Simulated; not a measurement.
# I3CsGe, r2SCANh: a self-consistent calculation at fixed positions

Program: an electronic-structure code (development build), plane waves with its own PAW datasets. The cell is strained, with displaced atoms. It was generated, and needn't be a real material.

## Input

Lengths are in Å, energies in eV and positions fractional. Keys for the starting density, mixing and convergence are left out.

```yaml
crystal:
  lattice:
    - [4.154471, 2.462677, 3.581118]
    - [-4.128091, 2.45134, 3.55768]
    - [0.003372, -4.78962, 3.484523]
  atoms:
    - { symbol: I, position: [0.507839, 0.99675, 0.51407] }
    - { symbol: I, position: [0.511988, 0.507248, 0.996211] }
    - { symbol: I, position: [0.991582, 0.504013, 0.504612] }
    - { symbol: Cs, position: [0.013986, 0.009175, 0.008666] }
    - { symbol: Ge, position: [0.532723, 0.532315, 0.54407] }
kpoints:
  mp_grid: { grid: [2, 2, 2], shift: [0, 0, 0] }
magnetization:
  spin_polarized: false
scf:
  occupations: { method: fermi_dirac, width: 0.0835 }
hamiltonian:
  pseudopotentials: { kind: paw }
  xc: r2scanh
basis:
  ecutwfc: 500
```

## Result

The hybrid ran on the mesh above. Its free energy and density were then corrected to a 3×3×3 mesh, by adding the change that an r2SCAN run showed between the two meshes.

- Free energy: -32577.2749 eV per cell, -6515.4550 eV per atom (its zero depends on the PAW datasets)
- Valence electrons: 74
- k-points at the start of the run: 8
- Spin: not polarised

Electrons near each atom are the smooth valence density's integral over a sphere (radii in Å: I 1.40, Cs 1.40, Ge 1.40). The spheres may overlap, only waves up to 11 Å⁻¹ are summed, and the values aren't ionic charges.

| Atom | Electrons |
|---|---|
| I 1 | 15.13 |
| I 2 | 15.14 |
| I 3 | 15.12 |
| Cs 4 | 6.65 |
| Ge 5 | 12.56 |

Long-wave Fourier components of the smooth valence density, as its integral over the cell times exp(-iG·r), in electrons:

| h k l | d, Å | Re | Im |
|---|---|---|---|
| 1 0 0 | 6.005 | -20.3 | 4.55 |
| 0 1 0 | 5.968 | -20.3 | 3.44 |
| 0 0 1 | 5.921 | -20.0 | 5.07 |
| 1 1 0 | 4.332 | 2.19 | -6.75 |
| 1 0 1 | 4.256 | 1.81 | -7.30 |
| 0 1 1 | 4.240 | 1.95 | -5.25 |
| 1 0 -1 | 4.177 | 3.23 | 1.35 |
| 0 1 -1 | 4.168 | 3.24 | 0.35 |
| 1 -1 0 | 4.141 | 3.20 | -0.66 |
| 1 1 1 | 3.540 | 30.2 | 3.32 |
| 1 1 -1 | 3.453 | 27.4 | 0.69 |
| 1 -1 1 | 3.395 | 27.3 | 1.22 |
| 1 -1 -1 | 3.392 | 27.3 | -1.87 |
| 2 0 0 | 3.003 | 41.9 | -5.73 |

This state isn't known to be the ground state.
